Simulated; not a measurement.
# Pb2U2, PBE: a self-consistent calculation at fixed positions

Program: an electronic-structure code (development build), plane waves with its own PAW datasets. The cell matches entry 2310899 of the Crystallography Open Database, at 1.040 times its volume per atom.

## Input

Lengths are in Å, energies in eV and positions fractional. Keys for the starting density, mixing and convergence are left out.

```yaml
crystal:
  lattice:
    - [-2.31929884, 2.31929884, 5.32744817]
    - [2.31929884, -2.31929884, 5.32744817]
    - [2.31929884, 2.31929884, -5.32744817]
  atoms:
    - { symbol: Pb, position: [0.5, 0.5, 0.0] }
    - { symbol: Pb, position: [0.25, 0.75, 0.5] }
    - { symbol: U, position: [0.0, 0.0, 0.0] }
    - { symbol: U, position: [0.75, 0.25, 0.5] }
kpoints:
  mp_grid: { grid: [4, 4, 6], shift: [0.0, 0.0, 0.5] }
magnetization:
  spin_polarized: true
scf:
  occupations: { method: fermi_dirac }
hamiltonian:
  pseudopotentials: { kind: paw }
  xc: pbe
basis:
  ecutwfc: 420
```

## Result

- Free energy: -51992.6766 eV per cell, -12998.1692 eV per atom (its zero depends on the PAW datasets)
- Energy extrapolated to zero smearing: -51992.4789 eV per cell
- Valence electrons: 56
- k-points at the start of the run: 30
- Spin: collinear
- Total spin moment of the cell: about 5.9 μB

Electrons near each atom are the smooth valence density's integral over a sphere (radii in Å: Pb 1.40, U 1.40). The spheres may overlap, only waves up to 11 Å⁻¹ are summed, and the values aren't ionic charges. The spin moments are the program's own, from other spheres that don't overlap.

| Atom | Electrons | Spin moment, μB |
|---|---|---|
| Pb 1 | 12.16 | -0.03 |
| Pb 2 | 12.16 | -0.03 |
| U 3 | 10.88 | 2.57 |
| U 4 | 10.88 | 2.57 |

Long-wave Fourier components of the smooth valence density, as the integral over the cell of the density times exp(-iG·r), in electrons:

| h k l | d, Å | Re | Im |
|---|---|---|---|
| 0 1 0 | 4.253 | -1.50 | 1.50 |
| 0 1 -1 | 4.253 | -1.50 | -1.50 |
| 1 0 0 | 4.253 | -1.50 | -1.50 |
| 1 0 -1 | 4.253 | -1.50 | 1.50 |
| 1 2 -2 | 2.820 | -2.18 | 2.18 |
| 1 2 -1 | 2.820 | -2.18 | -2.18 |
| 2 1 -2 | 2.820 | -2.18 | -2.18 |
| 2 1 -1 | 2.820 | -2.18 | 2.18 |
| 0 2 -1 | 2.793 | 23.4 | 0.00 |
| 1 1 0 | 2.793 | 23.4 | 0.00 |
| 1 1 -2 | 2.793 | 23.4 | 0.00 |
| 2 0 -1 | 2.793 | 23.4 | 0.00 |
| 2 2 -2 | 2.664 | 21.9 | 0.00 |
| 1 -1 1 | 2.319 | 17.2 | 0.00 |

This state isn't known to be the ground state. An open f shell has many self-consistent states, and a run often ends in a higher one.
